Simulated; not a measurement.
# Cr6Ga2, PBE with spin-orbit coupling: a self-consistent calculation at fixed positions

Program: an electronic-structure code (development build), plane waves with its own PAW datasets. The cell matches entry 1524415 of the Crystallography Open Database, at 1.007 times its volume per atom.

## Input

Lengths are in Å, energies in eV and positions fractional. Keys for the starting density, mixing and convergence are left out.

```yaml
crystal:
  lattice:
    - [4.662219, 0.0, 0.0]
    - [0.0, 4.662219, 0.0]
    - [0.0, 0.0, 4.662219]
  atoms:
    - { symbol: Cr, position: [0.25, 0.0, 0.5] }
    - { symbol: Cr, position: [0.5, 0.75, 0.0] }
    - { symbol: Cr, position: [0.75, 0.0, 0.5] }
    - { symbol: Cr, position: [0.5, 0.25, 0.0] }
    - { symbol: Cr, position: [0.0, 0.5, 0.75] }
    - { symbol: Cr, position: [0.0, 0.5, 0.25] }
    - { symbol: Ga, position: [0.0, 0.0, 0.0] }
    - { symbol: Ga, position: [0.5, 0.5, 0.5] }
kpoints:
  mp_grid: { grid: [4, 4, 4], shift: [0.0, 0.0, 0.0] }
magnetization:
  noncollinear: true
  spin_orbit: true
scf:
  occupations: { method: fermi_dirac, width: 0.1381 }
hamiltonian:
  pseudopotentials: { kind: paw_fr }
  xc: pbe
basis:
  ecutwfc: 420
```

## Result

- Free energy: -27833.7444 eV per cell, -3479.2181 eV per atom (its zero depends on the PAW datasets)
- Energy extrapolated to zero smearing: -27833.5458 eV per cell
- Valence electrons: 110
- k-points at the start of the run: 10
- Spin: spinor wavefunctions, with every site's spin moment under 0.01 μB

Electrons near each atom are the smooth valence density's integral over a sphere (radii in Å: Cr 1.40, Ga 1.40). The spheres may overlap, only waves up to 11 Å⁻¹ are summed, and the values aren't ionic charges.

| Atom | Electrons |
|---|---|
| Cr 1 | 13.72 |
| Cr 2 | 13.72 |
| Cr 3 | 13.72 |
| Cr 4 | 13.72 |
| Cr 5 | 13.72 |
| Cr 6 | 13.72 |
| Ga 7 | 12.67 |
| Ga 8 | 12.67 |

Long-wave Fourier components of the smooth valence density, as its integral over the cell times exp(-iG·r), in electrons:

| h k l | d, Å | Re | Im |
|---|---|---|---|
| 0 1 1 | 3.297 | -0.83 | 0.00 |
| 0 1 -1 | 3.297 | -0.83 | 0.00 |
| 1 0 1 | 3.297 | -0.83 | 0.00 |
| 1 0 -1 | 3.297 | -0.83 | 0.00 |
| 1 1 0 | 3.297 | -0.83 | 0.00 |
| 1 -1 0 | 3.297 | -0.83 | 0.00 |
| 0 0 2 | 2.331 | 30.9 | 0.00 |
| 0 2 0 | 2.331 | 30.9 | 0.00 |
| 2 0 0 | 2.331 | 30.9 | 0.00 |
| 0 1 2 | 2.085 | 27.3 | 0.00 |
| 0 1 -2 | 2.085 | 27.3 | 0.00 |
| 0 2 1 | 2.085 | -27.3 | 0.00 |
| 0 2 -1 | 2.085 | -27.3 | 0.00 |
| 1 0 2 | 2.085 | -27.3 | 0.00 |

This state isn't known to be the ground state.
